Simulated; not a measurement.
# NiSi3P4, PBE0: a self-consistent calculation at fixed positions

Program: an electronic-structure code (development build), plane waves with its own PAW datasets. The cell is strained, with displaced atoms. It was generated, and needn't be a real material.

## Input

Lengths are in Å, energies in eV and positions fractional. Keys for the starting density, mixing and convergence are left out.

```yaml
crystal:
  lattice:
    - [-0.05977, 5.16374, -0.031023]
    - [5.312024, -0.05977, 0.030657]
    - [2.59538, 2.583099, -5.225431]
  atoms:
    - { symbol: Ni, position: [0.988491, 0.002716, 0.00581] }
    - { symbol: Si, position: [0.492755, 0.505857, 0.000454] }
    - { symbol: P, position: [0.639906, 0.126468, 0.224355] }
    - { symbol: P, position: [0.882843, 0.86961, 0.758976] }
    - { symbol: P, position: [0.117857, 0.651328, 0.240073] }
    - { symbol: P, position: [0.367622, 0.378287, 0.754334] }
    - { symbol: Si, position: [0.249602, 0.744763, 0.498939] }
    - { symbol: Si, position: [0.739317, 0.250631, 0.513315] }
kpoints:
  mp_grid: { grid: [2, 2, 2], shift: [0, 0, 0] }
magnetization:
  spin_polarized: false
scf:
  occupations: { method: fermi_dirac }
hamiltonian:
  pseudopotentials: { kind: paw }
  xc: pbe0
total_charge: -1
basis:
  ecutwfc: 420
```

## Result

The hybrid ran on the mesh above. Its free energy and density were then corrected to a 4×4×4 mesh, by adding the change that a PBE run showed between the two meshes.

- Free energy: -10765.3769 eV per cell, -1345.6721 eV per atom (its zero depends on the PAW datasets)
- Valence electrons: 51
- k-points at the start of the run: 8
- Spin: not polarised

Electrons near each atom are the smooth valence density's integral over a sphere (radii in Å: Ni 1.38, Si 1.40, P 1.39). The spheres may overlap, only waves up to 11 Å⁻¹ are summed, and the values aren't ionic charges.

| Atom | Electrons |
|---|---|
| Ni 1 | 18.40 |
| Si 2 | 3.76 |
| P 3 | 4.98 |
| P 4 | 4.95 |
| P 5 | 4.96 |
| P 6 | 5.00 |
| Si 7 | 3.77 |
| Si 8 | 3.57 |

Long-wave Fourier components of the smooth valence density, as its integral over the cell times exp(-iG·r), in electrons:

| h k l | d, Å | Re | Im |
|---|---|---|---|
| 0 0 1 | 5.225 | 14.9 | -0.31 |
| 0 1 0 | 4.756 | 13.9 | 0.28 |
| 0 1 1 | 4.713 | 14.5 | -1.42 |
| 1 0 1 | 4.650 | 14.1 | 0.68 |
| 1 0 0 | 4.607 | 14.1 | 1.14 |
| 1 -1 0 | 3.744 | 13.4 | 1.04 |
| 1 1 1 | 3.660 | 13.3 | 0.43 |
| 1 -1 1 | 3.068 | 16.7 | 8.18 |
| 1 -1 -1 | 3.020 | 16.8 | -5.17 |
| 1 1 2 | 2.998 | 17.0 | -7.38 |
| 1 1 0 | 2.997 | 17.2 | 8.00 |
| 0 1 -1 | 2.928 | 12.6 | 0.47 |
| 1 0 2 | 2.903 | 12.6 | 0.21 |
| 0 1 2 | 2.897 | 12.0 | -1.64 |

This state isn't known to be the ground state.
